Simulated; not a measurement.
# NaCrSe2, PBE: a self-consistent calculation at fixed positions

Program: an electronic-structure code (development build), plane waves with its own PAW datasets. The cell is disordered. It was generated, and needn't be a real material.

## Input

Lengths are in Å, energies in eV and positions fractional. Keys for the starting density, mixing and convergence are left out.

```yaml
crystal:
  lattice:
    - [4.74655, -0.208496, 1.108982]
    - [-0.74724, 4.241952, 0.083768]
    - [-0.017788, 0.733283, 4.173384]
  atoms:
    - { symbol: Na, position: [0.139089, 0.455768, 0.912588] }
    - { symbol: Cr, position: [0.634237, 0.005792, 0.833807] }
    - { symbol: Se, position: [0.543466, 0.35293, 0.29011] }
    - { symbol: Se, position: [0.004837, 0.839995, 0.372374] }
kpoints:
  mp_grid: { grid: [4, 5, 5], shift: [0.5, 0.5, 0.0] }
magnetization:
  spin_polarized: false
scf:
  occupations: { method: fermi_dirac }
  lower_state_search: "off"
hamiltonian:
  pseudopotentials: { kind: paw }
  xc: pbe
basis:
  ecutwfc: 420
```

## Result

- Free energy: -15801.0002 eV per cell, -3950.2501 eV per atom (its zero depends on the PAW datasets)
- Energy extrapolated to zero smearing: -15800.8587 eV per cell
- Valence electrons: 55
- k-points at the start of the run: 50
- Spin: not polarised

Electrons near each atom are the smooth valence density's integral over a sphere (radii in Å: Na 1.40, Cr 1.40, Se 1.40). The spheres may overlap, only waves up to 11 Å⁻¹ are summed, and the values aren't ionic charges.

| Atom | Electrons |
|---|---|
| Na 1 | 8.41 |
| Cr 2 | 12.89 |
| Se 3 | 14.95 |
| Se 4 | 14.90 |

Long-wave Fourier components of the smooth valence density, as the integral over the cell of the density times exp(-iG·r), in electrons:

| h k l | d, Å | Re | Im |
|---|---|---|---|
| 1 0 0 | 4.607 | -2.19 | 5.93 |
| 0 1 0 | 4.087 | 3.01 | -1.88 |
| 0 0 1 | 4.015 | -0.23 | -8.12 |
| 1 -1 0 | 3.543 | 0.43 | -7.52 |
| 1 0 1 | 3.517 | -5.94 | -2.27 |
| 0 1 1 | 3.296 | -3.87 | 1.07 |
| 1 1 0 | 2.729 | 3.05 | 25.0 |
| 1 0 -1 | 2.697 | -3.33 | -0.63 |
| 1 1 1 | 2.690 | -8.84 | -20.4 |
| 1 -1 -1 | 2.671 | 13.9 | 30.0 |
| 1 -1 1 | 2.642 | -32.9 | 2.62 |
| 0 1 -1 | 2.567 | -2.57 | -11.5 |
| 2 0 0 | 2.304 | 14.6 | -18.5 |
| 2 -1 0 | 2.272 | 5.32 | -1.32 |

This state isn't known to be the ground state. Spin polarisation was switched off, and a magnetic state may lie much lower.
